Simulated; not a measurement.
# NiAgO2, HSE06: a self-consistent calculation at fixed positions

Program: an electronic-structure code (development build), plane waves with its own PAW datasets. The cell is strained, with displaced atoms. It was generated, and needn't be a real material.

## Input

Lengths are in Å, energies in eV and positions fractional. Keys for the starting density, mixing and convergence are left out.

```yaml
crystal:
  lattice:
    - [2.958446, -0.067142, -0.000376]
    - [-1.537369, 2.636484, -0.103114]
    - [0.037981, -1.983796, 6.267969]
  atoms:
    - { symbol: Ni, position: [0.514118, 0.997582, 0.497634], spin: 2.0 }
    - { symbol: Ag, position: [0.998118, 0.009416, 0.000597] }
    - { symbol: O, position: [0.120203, 0.227196, 0.346105] }
    - { symbol: O, position: [0.877659, 0.769593, 0.657573] }
kpoints:
  mp_grid: { grid: [4, 4, 2], shift: [0, 0, 0] }
magnetization:
  spin_polarized: true
scf:
  occupations: { method: fermi_dirac }
hamiltonian:
  pseudopotentials: { kind: paw }
  xc: hse06
basis:
  ecutwfc: 420
```

## Result

The hybrid ran on the mesh above. Its free energy and density were then corrected to a 7×7×3 mesh, by adding the change that a PBE run showed between the two meshes.

- Free energy: -14563.5271 eV per cell, -3640.8818 eV per atom (its zero depends on the PAW datasets)
- Valence electrons: 49
- k-points at the start of the run: 20
- Spin: collinear
- Total spin moment of the cell: about 1.0 μB

Electrons near each atom are the smooth valence density's integral over a sphere (radii in Å: Ni 1.38, Ag 1.40, O 0.95). The spheres may overlap, only waves up to 11 Å⁻¹ are summed, and the values aren't ionic charges. The spin moments are the program's own, from other spheres that don't overlap.

| Atom | Electrons | Spin moment, μB |
|---|---|---|
| Ni 1 | 18.18 | 0.99 |
| Ag 2 | 18.07 | -0.01 |
| O 3 | 5.68 | 0.00 |
| O 4 | 5.67 | -0.01 |

Long-wave Fourier components of the smooth valence density, as its integral over the cell times exp(-iG·r), in electrons:

| h k l | d, Å | Re | Im |
|---|---|---|---|
| 0 0 1 | 6.184 | -5.81 | -0.23 |
| 0 0 2 | 3.092 | 23.1 | 0.38 |
| 0 1 -1 | 2.598 | 4.77 | -0.49 |
| 1 -1 0 | 2.581 | 5.01 | 2.06 |
| 1 -1 1 | 2.546 | 23.9 | -0.36 |
| 1 0 0 | 2.484 | 4.24 | 1.23 |
| 1 0 -1 | 2.458 | 23.9 | -1.05 |
| 0 1 0 | 2.449 | 23.7 | -0.44 |
| 0 1 -2 | 2.345 | 14.9 | -0.93 |
| 1 -1 -1 | 2.245 | 14.4 | -0.69 |
| 1 -1 2 | 2.179 | -7.49 | 1.57 |
| 1 0 1 | 2.177 | 14.0 | -0.72 |
| 1 0 -2 | 2.126 | -7.65 | 1.30 |
| 0 0 3 | 2.062 | 4.35 | -0.79 |

This state isn't known to be the ground state.
